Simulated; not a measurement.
# Ru4Ga12, PBE: a self-consistent calculation at fixed positions

Program: an electronic-structure code (development build), plane waves with its own PAW datasets. The cell is disordered. It was generated, and needn't be a real material.

## Input

Lengths are in Å, energies in eV and positions fractional. Keys for the starting density, mixing and convergence are left out.

```yaml
crystal:
  lattice:
    - [6.818335, 0.698714, -0.157293]
    - [-0.414154, 6.422083, 0.107543]
    - [-1.380187, -1.446302, 6.720732]
  atoms:
    - { symbol: Ru, position: [0.623091, 0.399374, 0.321306] }
    - { symbol: Ru, position: [0.130213, 0.556279, 0.184458] }
    - { symbol: Ru, position: [0.429088, 0.521591, 0.744387] }
    - { symbol: Ru, position: [0.418181, 0.886219, 0.274964] }
    - { symbol: Ga, position: [0.020617, 0.004603, 0.288859] }
    - { symbol: Ga, position: [0.766198, 0.717515, 0.201289] }
    - { symbol: Ga, position: [0.534114, 0.900575, 0.944527] }
    - { symbol: Ga, position: [0.898314, 0.15199, 0.605196] }
    - { symbol: Ga, position: [0.835914, 0.558397, 0.853071] }
    - { symbol: Ga, position: [0.873523, 0.034475, 0.927114] }
    - { symbol: Ga, position: [0.701198, 0.790041, 0.590754] }
    - { symbol: Ga, position: [0.513227, 0.122545, 0.689325] }
    - { symbol: Ga, position: [0.238142, 0.836007, 0.567969] }
    - { symbol: Ga, position: [0.160901, 0.775328, 0.895064] }
    - { symbol: Ga, position: [0.289782, 0.27109, 0.399259] }
    - { symbol: Ga, position: [0.994138, 0.533497, 0.548604] }
kpoints:
  mp_grid: { grid: [3, 3, 3], shift: [0.0, 0.5, 0.0] }
magnetization:
  spin_polarized: false
scf:
  occupations: { method: fermi_dirac }
  lower_state_search: "off"
hamiltonian:
  pseudopotentials: { kind: paw }
  xc: pbe
basis:
  ecutwfc: 420
```

## Result

- Free energy: -68904.8538 eV per cell, -4306.5534 eV per atom (its zero depends on the PAW datasets)
- Energy extrapolated to zero smearing: -68904.6354 eV per cell
- Valence electrons: 220
- k-points at the start of the run: 14
- Spin: not polarised

Electrons near each atom are the smooth valence density's integral over a sphere (radii in Å: Ru 1.40, Ga 1.40). The spheres may overlap, only waves up to 11 Å⁻¹ are summed, and the values aren't ionic charges.

| Atom | Electrons |
|---|---|
| Ru 1 | 14.75 |
| Ru 2 | 14.88 |
| Ru 3 | 15.00 |
| Ru 4 | 14.97 |
| Ga 5 | 12.24 |
| Ga 6 | 12.19 |
| Ga 7 | 12.26 |
| Ga 8 | 11.99 |
| Ga 9 | 12.13 |
| Ga 10 | 12.15 |
| Ga 11 | 12.22 |
| Ga 12 | 12.21 |
| Ga 13 | 12.21 |
| Ga 14 | 12.22 |
| Ga 15 | 12.21 |
| Ga 16 | 12.15 |

Long-wave Fourier components of the smooth valence density, as the integral over the cell of the density times exp(-iG·r), in electrons:

| h k l | d, Å | Re | Im |
|---|---|---|---|
| 0 0 1 | 6.706 | -19.6 | 3.46 |
| 1 0 0 | 6.657 | 0.09 | 4.15 |
| 0 1 0 | 6.335 | 4.35 | 33.6 |
| 1 0 -1 | 5.405 | 14.4 | 14.3 |
| 0 1 -1 | 5.064 | 5.88 | 18.4 |
| 1 -1 0 | 4.601 | -9.48 | -2.75 |
| 1 1 0 | 4.577 | -2.69 | 3.40 |
| 1 1 -1 | 4.418 | 10.5 | -2.55 |
| 0 1 1 | 4.252 | 3.13 | 22.8 |
| 1 0 1 | 4.250 | -7.32 | 3.02 |
| 1 -1 -1 | 3.862 | 1.53 | 19.3 |
| 1 -1 1 | 3.730 | -15.3 | -3.90 |
| 1 1 1 | 3.358 | -6.02 | 14.5 |
| 0 0 2 | 3.353 | -21.4 | 6.13 |

This state isn't known to be the ground state.
